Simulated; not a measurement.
# Sr2V2O6, r2SCAN +U: a self-consistent calculation at fixed positions

Program: an electronic-structure code (development build), plane waves with its own PAW datasets. The cell matches entry 1512118 of the Crystallography Open Database, at 0.984 times its volume per atom.

## Input

Lengths are in Å, energies in eV and positions fractional. Keys for the starting density, mixing and convergence are left out.

```yaml
crystal:
  lattice:
    - [3.82171543, 0.0, 0.0]
    - [0.0, 7.64343085, 0.0]
    - [0.0, 0.0, 3.82171543]
  atoms:
    - { symbol: Sr, position: [0.0, 0.0, 0.0] }
    - { symbol: Sr, position: [0.0, 0.5, 0.0] }
    - { symbol: V, position: [0.5, 0.25, 0.5] }
    - { symbol: V, position: [0.5, 0.75, 0.5] }
    - { symbol: O, position: [0.5, 0.0, 0.5] }
    - { symbol: O, position: [0.5, 0.5, 0.5] }
    - { symbol: O, position: [0.0, 0.25, 0.5] }
    - { symbol: O, position: [0.0, 0.75, 0.5] }
    - { symbol: O, position: [0.5, 0.25, 0.0] }
    - { symbol: O, position: [0.5, 0.75, 0.0] }
kpoints:
  mp_grid: { grid: [5, 3, 5], shift: [0.0, 0.0, 0.0] }
magnetization:
  spin_polarized: true
scf:
  occupations: { method: fermi_dirac, width: 0.0245 }
hamiltonian:
  pseudopotentials: { kind: paw }
  xc: r2scan
  hubbard:
    projectors: all-electron-ortho-atomic
    sites: [{ species: V, l: d, u_eff: 4.54 }]
basis:
  ecutwfc: 500
```

## Result

- Free energy: -16362.6151 eV per cell, -1636.2615 eV per atom (its zero depends on the PAW datasets)
- Energy extrapolated to zero smearing: -16362.6151 eV per cell
- Valence electrons: 82
- k-points at the start of the run: 38 (the crystal's symmetry wasn't imposed)
- Spin: collinear
- Total spin moment of the cell: about 2.0 μB

Electrons near each atom are the smooth valence density's integral over a sphere (radii in Å: Sr 1.40, V 1.40, O 0.95). The spheres may overlap, only waves up to 11 Å⁻¹ are summed, and the values aren't ionic charges. The spin moments are the program's own, from other spheres that don't overlap.

| Atom | Electrons | Spin moment, μB |
|---|---|---|
| Sr 1 | 8.09 | 0.00 |
| Sr 2 | 8.09 | 0.00 |
| V 3 | 13.46 | 0.84 |
| V 4 | 13.46 | 0.84 |
| O 5 | 5.82 | -0.01 |
| O 6 | 5.82 | -0.01 |
| O 7 | 5.82 | -0.03 |
| O 8 | 5.82 | -0.03 |
| O 9 | 5.82 | -0.03 |
| O 10 | 5.82 | -0.03 |

Long-wave Fourier components of the smooth valence density, as its integral over the cell times exp(-iG·r), in electrons:

| h k l | d, Å | Re | Im |
|---|---|---|---|
| 0 0 1 | 3.822 | -17.1 | 0.00 |
| 1 0 0 | 3.822 | -17.1 | 0.00 |
| 0 2 0 | 3.822 | -17.0 | 0.00 |
| 1 0 1 | 2.702 | 14.6 | 0.00 |
| 1 0 -1 | 2.702 | 14.6 | 0.00 |
| 0 2 1 | 2.702 | 14.6 | 0.00 |
| 0 2 -1 | 2.702 | 14.6 | 0.00 |
| 1 2 0 | 2.702 | 14.6 | 0.00 |
| 1 -2 0 | 2.702 | 14.6 | 0.00 |
| 1 1 1 | 2.548 | 0.00 | -0.12 |
| 1 1 -1 | 2.548 | 0.00 | 0.12 |
| 1 -1 1 | 2.548 | 0.00 | 0.12 |
| 1 -1 -1 | 2.548 | 0.00 | -0.12 |
| 1 2 1 | 2.207 | 14.2 | 0.00 |

This state isn't known to be the ground state.
